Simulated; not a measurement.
# CaMg2Sb2, revPBE: a self-consistent calculation at fixed positions

Program: an electronic-structure code (development build), plane waves with its own PAW datasets. The cell is a known structure type with other elements put in, at an estimated volume. It was generated, and needn't be a real material.

## Input

Lengths are in Å, energies in eV and positions fractional. Keys for the starting density, mixing and convergence are left out.

```yaml
crystal:
  lattice:
    - [2.302219, 3.987559, 0.0]
    - [-2.302219, 3.987559, 0.0]
    - [0.0, 0.0, 7.564433]
  atoms:
    - { symbol: Ca, position: [0.0, 0.0, 0.0] }
    - { symbol: Mg, position: [0.3333, 0.3334, 0.6342] }
    - { symbol: Mg, position: [0.6667, 0.6666, 0.3658] }
    - { symbol: Sb, position: [0.3333, 0.3334, 0.2507] }
    - { symbol: Sb, position: [0.6667, 0.6666, 0.7493] }
kpoints:
  mp_grid: { grid: [5, 5, 3], shift: [0.0, 0.0, 0.5] }
magnetization:
  spin_polarized: false
scf:
  occupations: { method: cold, width: 0.1454 }
  lower_state_search: "off"
hamiltonian:
  pseudopotentials: { kind: paw }
  xc: revpbe
basis:
  ecutwfc: 420
```

## Result

- Free energy: -18656.4983 eV per cell, -3731.2997 eV per atom (its zero depends on the PAW datasets)
- Energy extrapolated to zero smearing: -18656.4983 eV per cell
- Valence electrons: 60
- k-points at the start of the run: 24
- Spin: not polarised

Electrons near each atom are the smooth valence density's integral over a sphere (radii in Å: Ca 1.40, Mg 1.40, Sb 1.40). The spheres may overlap, only waves up to 11 Å⁻¹ are summed, and the values aren't ionic charges.

| Atom | Electrons |
|---|---|
| Ca 1 | 8.38 |
| Mg 2 | 8.93 |
| Mg 3 | 8.93 |
| Sb 4 | 13.30 |
| Sb 5 | 13.30 |

Long-wave Fourier components of the smooth valence density, as its integral over the cell times exp(-iG·r), in electrons:

| h k l | d, Å | Re | Im |
|---|---|---|---|
| 0 0 1 | 7.564 | -3.60 | 0.00 |
| 0 1 0 | 3.988 | -12.1 | 0.00 |
| 1 0 0 | 3.988 | -12.1 | 0.00 |
| 1 1 0 | 3.988 | -12.1 | 0.00 |
| 0 0 2 | 3.782 | -16.4 | 0.00 |
| 0 1 1 | 3.527 | 3.58 | 0.00 |
| 0 1 -1 | 3.527 | 19.1 | 0.00 |
| 1 0 1 | 3.527 | 3.57 | 0.00 |
| 1 0 -1 | 3.527 | 19.1 | 0.00 |
| 1 1 1 | 3.527 | 19.1 | 0.00 |
| 1 1 -1 | 3.527 | 3.57 | 0.00 |
| 0 1 2 | 2.744 | 2.64 | 0.00 |
| 0 1 -2 | 2.744 | 25.7 | 0.00 |
| 1 0 2 | 2.744 | 2.62 | 0.00 |

This state isn't known to be the ground state.
